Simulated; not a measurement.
# C2Cl6F6Si2Br, r2SCAN: a self-consistent calculation at fixed positions

Program: an electronic-structure code (development build), plane waves with its own PAW datasets. The cell is a crystal's, with a point defect. It was generated, and needn't be a real material.

## Input

Lengths are in Å, energies in eV and positions fractional. Keys for the starting density, mixing and convergence are left out.

```yaml
crystal:
  lattice:
    - [6.123487, 4.92353, -0.058324]
    - [6.158509, -4.966992, 0.010142]
    - [0.337429, 0.044283, -6.532844]
  atoms:
    - { symbol: C, position: [0.36293, 0.360263, 0.253204] }
    - { symbol: C, position: [0.648644, 0.665268, 0.784763] }
    - { symbol: Cl, position: [0.31123, 0.935095, 0.182665] }
    - { symbol: Cl, position: [0.082854, 0.695018, 0.796999] }
    - { symbol: Cl, position: [0.709763, 0.050136, 0.781143] }
    - { symbol: Cl, position: [0.949484, 0.299316, 0.200143] }
    - { symbol: F, position: [0.359501, 0.378471, 0.036566] }
    - { symbol: F, position: [0.615382, 0.635139, 0.977397] }
    - { symbol: Cl, position: [0.171993, 0.18254, 0.669788] }
    - { symbol: Cl, position: [0.802286, 0.824783, 0.369758] }
    - { symbol: Si, position: [0.163147, 0.195613, 0.322092] }
    - { symbol: Si, position: [0.815182, 0.796323, 0.675607] }
    - { symbol: F, position: [0.528454, 0.303419, 0.330287] }
    - { symbol: F, position: [0.715361, 0.482826, 0.707647] }
    - { symbol: F, position: [0.491165, 0.702792, 0.686234] }
    - { symbol: F, position: [0.273457, 0.535157, 0.331434] }
    - { symbol: Br, position: [0.557771, 0.5697, 0.325214] }
kpoints:
  mp_grid: { grid: [3, 3, 3], shift: [0.5, 0.0, 0.5] }
magnetization:
  spin_polarized: false
scf:
  occupations: { method: fermi_dirac }
  lower_state_search: "off"
hamiltonian:
  pseudopotentials: { kind: paw }
  xc: r2scan
basis:
  ecutwfc: 500
```

## Result

- Free energy: -15932.8572 eV per cell, -937.2269 eV per atom (its zero depends on the PAW datasets)
- Energy extrapolated to zero smearing: -15932.7734 eV per cell
- Valence electrons: 107
- k-points at the start of the run: 14
- Spin: not polarised

Electrons near each atom are the smooth valence density's integral over a sphere (radii in Å: C 1.06, Cl 1.28, F 0.96, Si 1.40, Br 1.40). The spheres may overlap, only waves up to 11 Å⁻¹ are summed, and the values aren't ionic charges.

| Atom | Electrons |
|---|---|
| C 1 | 4.51 |
| C 2 | 5.09 |
| Cl 3 | 6.12 |
| Cl 4 | 6.14 |
| Cl 5 | 6.23 |
| Cl 6 | 6.34 |
| F 7 | 6.77 |
| F 8 | 6.93 |
| Cl 9 | 6.14 |
| Cl 10 | 6.29 |
| Si 11 | 3.64 |
| Si 12 | 3.93 |
| F 13 | 6.80 |
| F 14 | 6.74 |
| F 15 | 6.82 |
| F 16 | 6.72 |
| Br 17 | 6.10 |

Long-wave Fourier components of the smooth valence density, as its integral over the cell times exp(-iG·r), in electrons:

| h k l | d, Å | Re | Im |
|---|---|---|---|
| 0 1 0 | 7.728 | -21.2 | 4.61 |
| 1 0 0 | 7.669 | -19.9 | 1.90 |
| 0 0 1 | 6.531 | -2.14 | -3.35 |
| 1 1 0 | 6.131 | 1.65 | -5.43 |
| 1 0 1 | 5.088 | -18.3 | 2.24 |
| 0 1 1 | 5.049 | -17.3 | 4.36 |
| 1 -1 0 | 4.945 | 27.3 | 4.94 |
| 0 1 -1 | 4.930 | 13.9 | -5.16 |
| 1 0 -1 | 4.864 | 14.2 | -7.03 |
| 1 1 1 | 4.599 | 9.18 | -5.86 |
| 1 1 -1 | 4.351 | -10.6 | 1.03 |
| 1 -1 1 | 3.969 | -0.43 | -2.72 |
| 1 -1 -1 | 3.916 | -1.84 | 1.71 |
| 0 2 0 | 3.864 | -6.44 | -3.23 |

This state isn't known to be the ground state.
